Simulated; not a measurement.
# BiO8Au2Ag, r2SCAN with spin-orbit coupling: a self-consistent calculation at fixed positions

Program: an electronic-structure code (development build), plane waves with its own PAW datasets. The cell is a known structure type with other elements put in, then strained and with its atoms displaced. It was generated, and needn't be a real material.

## Input

Lengths are in Å, energies in eV and positions fractional. Keys for the starting density, mixing and convergence are left out.

```yaml
crystal:
  lattice:
    - [0.066491, 5.179241, -0.00081]
    - [5.338195, 0.066491, 0.075936]
    - [2.613794, 2.62381, -6.220586]
  atoms:
    - { symbol: Bi, position: [0.491744, 0.511536, 0.994185] }
    - { symbol: O, position: [0.194041, 0.317784, 0.855463] }
    - { symbol: O, position: [0.668392, 0.041996, 0.149935] }
    - { symbol: O, position: [0.933066, 0.806248, 0.869529] }
    - { symbol: O, position: [0.167803, 0.804076, 0.156172] }
    - { symbol: Au, position: [0.998634, 0.999874, 0.994539] }
    - { symbol: O, position: [0.79964, 0.40984, 0.644153] }
    - { symbol: O, position: [0.574845, 0.471422, 0.333978] }
    - { symbol: O, position: [0.547463, 0.936787, 0.671339] }
    - { symbol: O, position: [0.072141, 0.218916, 0.349258] }
    - { symbol: Ag, position: [0.257389, 0.750554, 0.505033] }
    - { symbol: Au, position: [0.75307, 0.243982, 0.496791] }
kpoints:
  mp_grid: { grid: [4, 4, 3], shift: [0.5, 0.5, 0.0] }
magnetization:
  noncollinear: true
  spin_orbit: true
scf:
  occupations: { method: fermi_dirac }
hamiltonian:
  pseudopotentials: { kind: paw_fr }
  xc: r2scan
basis:
  ecutwfc: 500
```

## Result

- Free energy: -50768.4990 eV per cell, -4230.7082 eV per atom (its zero depends on the PAW datasets)
- Energy extrapolated to zero smearing: -50768.4035 eV per cell
- Valence electrons: 120
- k-points at the start of the run: 24
- Spin: spinor wavefunctions, with every site's spin moment under 0.01 μB

Electrons near each atom are the smooth valence density's integral over a sphere (radii in Å: Bi 1.40, O 0.95, Au 1.40, Ag 1.40). The spheres may overlap, only waves up to 11 Å⁻¹ are summed, and the values aren't ionic charges.

| Atom | Electrons |
|---|---|
| Bi 1 | 12.45 |
| O 2 | 5.73 |
| O 3 | 5.73 |
| O 4 | 5.80 |
| O 5 | 5.71 |
| Au 6 | 19.89 |
| O 7 | 5.80 |
| O 8 | 5.61 |
| O 9 | 5.73 |
| O 10 | 5.89 |
| Ag 11 | 17.71 |
| Au 12 | 19.97 |

Long-wave Fourier components of the smooth valence density, as its integral over the cell times exp(-iG·r), in electrons:

| h k l | d, Å | Re | Im |
|---|---|---|---|
| 0 0 1 | 6.256 | -3.19 | 0.48 |
| 0 1 0 | 4.959 | 7.45 | -1.55 |
| 0 1 1 | 4.858 | 7.67 | 5.30 |
| 1 0 1 | 4.786 | 7.79 | -2.72 |
| 1 0 0 | 4.783 | 6.84 | 2.65 |
| 1 1 1 | 3.764 | -6.47 | 1.36 |
| 1 -1 0 | 3.670 | -5.35 | 3.28 |
| 0 1 -1 | 3.332 | 10.8 | 6.51 |
| 1 1 0 | 3.253 | 44.1 | -0.97 |
| 1 0 2 | 3.249 | 11.9 | 6.15 |
| 1 0 -1 | 3.247 | 10.6 | -5.36 |
| 0 1 2 | 3.242 | 11.1 | -5.86 |
| 1 1 2 | 3.198 | 46.0 | -0.61 |
| 1 -1 1 | 3.193 | 45.9 | -1.47 |

This state isn't known to be the ground state.
